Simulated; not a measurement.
# Sn2Er2Pt4, PBE: a self-consistent calculation at fixed positions

Program: an electronic-structure code (development build), plane waves with its own PAW datasets. The cell is strained, with displaced atoms. It was generated, and needn't be a real material.

## Input

Lengths are in Å, energies in eV and positions fractional. Keys for the starting density, mixing and convergence are left out.

```yaml
crystal:
  lattice:
    - [2.34378, 3.880136, 0.082776]
    - [-2.216029, 3.806379, 0.033374]
    - [0.098178, 0.133269, 8.924317]
  atoms:
    - { symbol: Sn, position: [0.980065, 0.018524, 0.983442] }
    - { symbol: Sn, position: [0.989572, 0.986632, 0.499635] }
    - { symbol: Er, position: [0.314251, 0.357684, 0.253941] }
    - { symbol: Er, position: [0.687893, 0.670086, 0.755076] }
    - { symbol: Pt, position: [0.363032, 0.29858, 0.586137] }
    - { symbol: Pt, position: [0.644966, 0.685275, 0.095552] }
    - { symbol: Pt, position: [0.348046, 0.353334, 0.909032] }
    - { symbol: Pt, position: [0.679663, 0.657397, 0.40107] }
kpoints:
  mp_grid: { grid: [5, 5, 2], shift: [0.5, 0.5, 0.5] }
magnetization:
  spin_polarized: false
scf:
  occupations: { method: fermi_dirac }
  lower_state_search: "off"
hamiltonian:
  pseudopotentials: { kind: paw }
  xc: pbe
basis:
  ecutwfc: 420
```

## Result

- Free energy: -86319.0504 eV per cell, -10789.8813 eV per atom (its zero depends on the PAW datasets)
- Energy extrapolated to zero smearing: -86318.4493 eV per cell
- Valence electrons: 144
- k-points at the start of the run: 25
- Spin: not polarised

Electrons near each atom are the smooth valence density's integral over a sphere (radii in Å: Sn 1.40, Er 1.40, Pt 1.40). The spheres may overlap, only waves up to 11 Å⁻¹ are summed, and the values aren't ionic charges.

| Atom | Electrons |
|---|---|
| Sn 1 | 12.45 |
| Sn 2 | 12.46 |
| Er 3 | 20.11 |
| Er 4 | 20.10 |
| Pt 5 | 17.10 |
| Pt 6 | 17.08 |
| Pt 7 | 17.13 |
| Pt 8 | 17.12 |

Long-wave Fourier components of the smooth valence density, as its integral over the cell times exp(-iG·r), in electrons:

| h k l | d, Å | Re | Im |
|---|---|---|---|
| 0 0 1 | 8.920 | 0.01 | -0.23 |
| 0 0 2 | 4.460 | 7.69 | 4.84 |
| 1 0 0 | 3.976 | -23.7 | 3.60 |
| 0 1 0 | 3.865 | -23.5 | 1.35 |
| 1 1 0 | 3.841 | -23.0 | 4.24 |
| 1 0 1 | 3.678 | -8.38 | 0.35 |
| 1 0 -1 | 3.587 | 5.92 | -0.55 |
| 1 1 1 | 3.566 | 5.05 | -1.29 |
| 0 1 -1 | 3.550 | 0.67 | -2.30 |
| 0 1 1 | 3.542 | -4.10 | 5.78 |
| 1 1 -1 | 3.490 | 0.30 | -1.68 |
| 1 0 2 | 3.019 | 16.6 | 3.65 |
| 0 0 3 | 2.973 | -1.02 | 3.10 |
| 1 1 2 | 2.954 | 22.7 | 4.33 |

This state isn't known to be the ground state.
